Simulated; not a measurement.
# Ag2SmIn, r2SCAN0: a self-consistent calculation at fixed positions

Program: an electronic-structure code (development build), plane waves with its own PAW datasets. The cell is a known structure type with other elements put in, at an estimated volume. It was generated, and needn't be a real material.

## Input

Lengths are in Å, energies in eV and positions fractional. Keys for the starting density, mixing and convergence are left out.

```yaml
crystal:
  lattice:
    - [0.0, 3.481066, 3.481066]
    - [3.481066, 0.0, 3.481066]
    - [3.481066, 3.481066, 0.0]
  atoms:
    - { symbol: Ag, position: [0.25, 0.25, 0.25] }
    - { symbol: Ag, position: [0.75, 0.75, 0.75] }
    - { symbol: Sm, position: [0.0, 0.0, 0.0], spin: 5.0 }
    - { symbol: In, position: [0.5, 0.5, 0.5] }
kpoints:
  mp_grid: { grid: [3, 3, 3], shift: [0, 0, 0] }
magnetization:
  spin_polarized: true
scf:
  occupations: { method: fermi_dirac, width: 0.1399 }
hamiltonian:
  pseudopotentials: { kind: paw }
  xc: r2scan0
basis:
  ecutwfc: 500
```

## Result

The hybrid ran on the mesh above. Its free energy and density were then corrected to a 5×5×5 mesh, by adding the change that an r2SCAN run showed between the two meshes.

- Free energy: -29075.4684 eV per cell, -7268.8671 eV per atom (its zero depends on the PAW datasets)
- Valence electrons: 67
- Spin: collinear
- Total spin moment of the cell: about 5.1 μB

Electrons near each atom are the smooth valence density's integral over a sphere (radii in Å: Ag 1.40, Sm 1.40, In 1.40). The spheres may overlap, only waves up to 11 Å⁻¹ are summed, and the values aren't ionic charges. The spin moments are the program's own, from other spheres that don't overlap.

| Atom | Electrons | Spin moment, μB |
|---|---|---|
| Ag 1 | 18.20 | 0.02 |
| Ag 2 | 18.20 | 0.02 |
| Sm 3 | 13.59 | 5.16 |
| In 4 | 11.51 | 0.00 |

Long-wave Fourier components of the smooth valence density, as its integral over the cell times exp(-iG·r), in electrons:

| h k l | d, Å | Re | Im |
|---|---|---|---|
| 0 1 0 | 4.020 | 1.43 | 0.00 |
| 1 0 0 | 4.020 | 1.43 | 0.00 |
| 0 0 1 | 4.020 | 1.40 | 0.00 |
| 1 1 1 | 4.020 | 1.40 | 0.00 |
| 1 1 0 | 3.481 | -9.64 | 0.00 |
| 0 1 1 | 3.481 | -9.63 | 0.00 |
| 1 0 1 | 3.481 | -9.63 | 0.00 |
| 0 1 -1 | 2.462 | 34.3 | 0.00 |
| 1 0 -1 | 2.462 | 34.3 | 0.00 |
| 1 2 1 | 2.462 | 34.3 | 0.00 |
| 1 -1 0 | 2.462 | 34.3 | 0.00 |
| 2 1 1 | 2.462 | 34.3 | 0.00 |
| 1 1 2 | 2.462 | 34.3 | 0.00 |
| 0 2 1 | 2.099 | 0.42 | 0.00 |

This state isn't known to be the ground state. A hybrid can settle in a wrong state on a partly filled d or f shell, so these values are doubtful.
